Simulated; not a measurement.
# O8B4Li4, PBE: a self-consistent calculation at fixed positions

Program: an electronic-structure code (development build), plane waves with its own PAW datasets. The cell is disordered. It was generated, and needn't be a real material.

## Input

Lengths are in Å, energies in eV and positions fractional. Keys for the starting density, mixing and convergence are left out.

```yaml
crystal:
  lattice:
    - [6.087759, 0.068103, -0.26773]
    - [-0.48149, 4.398679, 0.228321]
    - [-0.414372, 0.884004, 5.965136]
  atoms:
    - { symbol: O, position: [0.325598, 0.436143, 0.095217] }
    - { symbol: O, position: [0.284124, 0.99056, 0.302457] }
    - { symbol: O, position: [0.619933, 0.383682, 0.11363] }
    - { symbol: O, position: [0.442455, 0.26759, 0.458628] }
    - { symbol: B, position: [0.538133, 0.730938, 0.873807] }
    - { symbol: B, position: [0.005524, 0.968866, 0.463351] }
    - { symbol: B, position: [0.583333, 0.307738, 0.758769] }
    - { symbol: B, position: [0.67113, 0.037005, 0.394082] }
    - { symbol: O, position: [0.525795, 0.65554, 0.265497] }
    - { symbol: O, position: [0.106449, 0.653186, 0.153097] }
    - { symbol: O, position: [0.833826, 0.575836, 0.286014] }
    - { symbol: O, position: [0.49322, 0.688809, 0.556345] }
    - { symbol: Li, position: [0.866087, 0.06049, 0.070938] }
    - { symbol: Li, position: [0.141722, 0.469886, 0.527313] }
    - { symbol: Li, position: [0.905192, 0.640364, 0.818522] }
    - { symbol: Li, position: [0.252668, 0.046307, 0.899935] }
kpoints:
  mp_grid: { grid: [3, 4, 3], shift: [0.5, 0.5, 0.5] }
magnetization:
  spin_polarized: false
scf:
  occupations: { method: gaussian, width: 0.0136 }
  lower_state_search: "off"
hamiltonian:
  pseudopotentials: { kind: paw }
  xc: pbe
basis:
  ecutwfc: 420
```

## Result

- Free energy: -5947.7576 eV per cell, -371.7348 eV per atom (its zero depends on the PAW datasets)
- Energy extrapolated to zero smearing: -5947.7570 eV per cell
- Valence electrons: 72
- k-points at the start of the run: 18
- Spin: not polarised

Electrons near each atom are the smooth valence density's integral over a sphere (radii in Å: O 0.95, B 1.15, Li 1.40). The spheres may overlap, only waves up to 11 Å⁻¹ are summed, and the values aren't ionic charges.

| Atom | Electrons |
|---|---|
| O 1 | 5.37 |
| O 2 | 5.33 |
| O 3 | 5.47 |
| O 4 | 5.43 |
| B 5 | 2.27 |
| B 6 | 2.25 |
| B 7 | 2.28 |
| B 8 | 2.24 |
| O 9 | 5.37 |
| O 10 | 5.40 |
| O 11 | 5.37 |
| O 12 | 5.47 |
| Li 13 | 2.79 |
| Li 14 | 2.83 |
| Li 15 | 2.76 |
| Li 16 | 2.75 |

Long-wave Fourier components of the smooth valence density, as the integral over the cell of the density times exp(-iG·r), in electrons:

| h k l | d, Å | Re | Im |
|---|---|---|---|
| 1 0 0 | 6.038 | -14.5 | -3.92 |
| 0 0 1 | 5.893 | -1.75 | -21.7 |
| 1 0 -1 | 4.426 | 7.25 | -1.06 |
| 0 1 0 | 4.324 | -12.7 | 5.36 |
| 1 0 1 | 4.035 | 3.16 | 2.38 |
| 0 1 1 | 3.864 | -1.84 | 4.43 |
| 1 -1 0 | 3.656 | 5.79 | -8.47 |
| 1 -1 -1 | 3.468 | 4.69 | -1.55 |
| 1 1 0 | 3.390 | 3.18 | 0.21 |
| 0 1 -1 | 3.202 | -6.02 | -7.06 |
| 1 1 1 | 3.076 | 4.21 | 2.60 |
| 2 0 0 | 3.019 | 4.53 | 1.67 |
| 0 0 2 | 2.946 | -1.24 | -3.71 |
| 1 -1 1 | 2.839 | -6.43 | -2.05 |

This state isn't known to be the ground state.
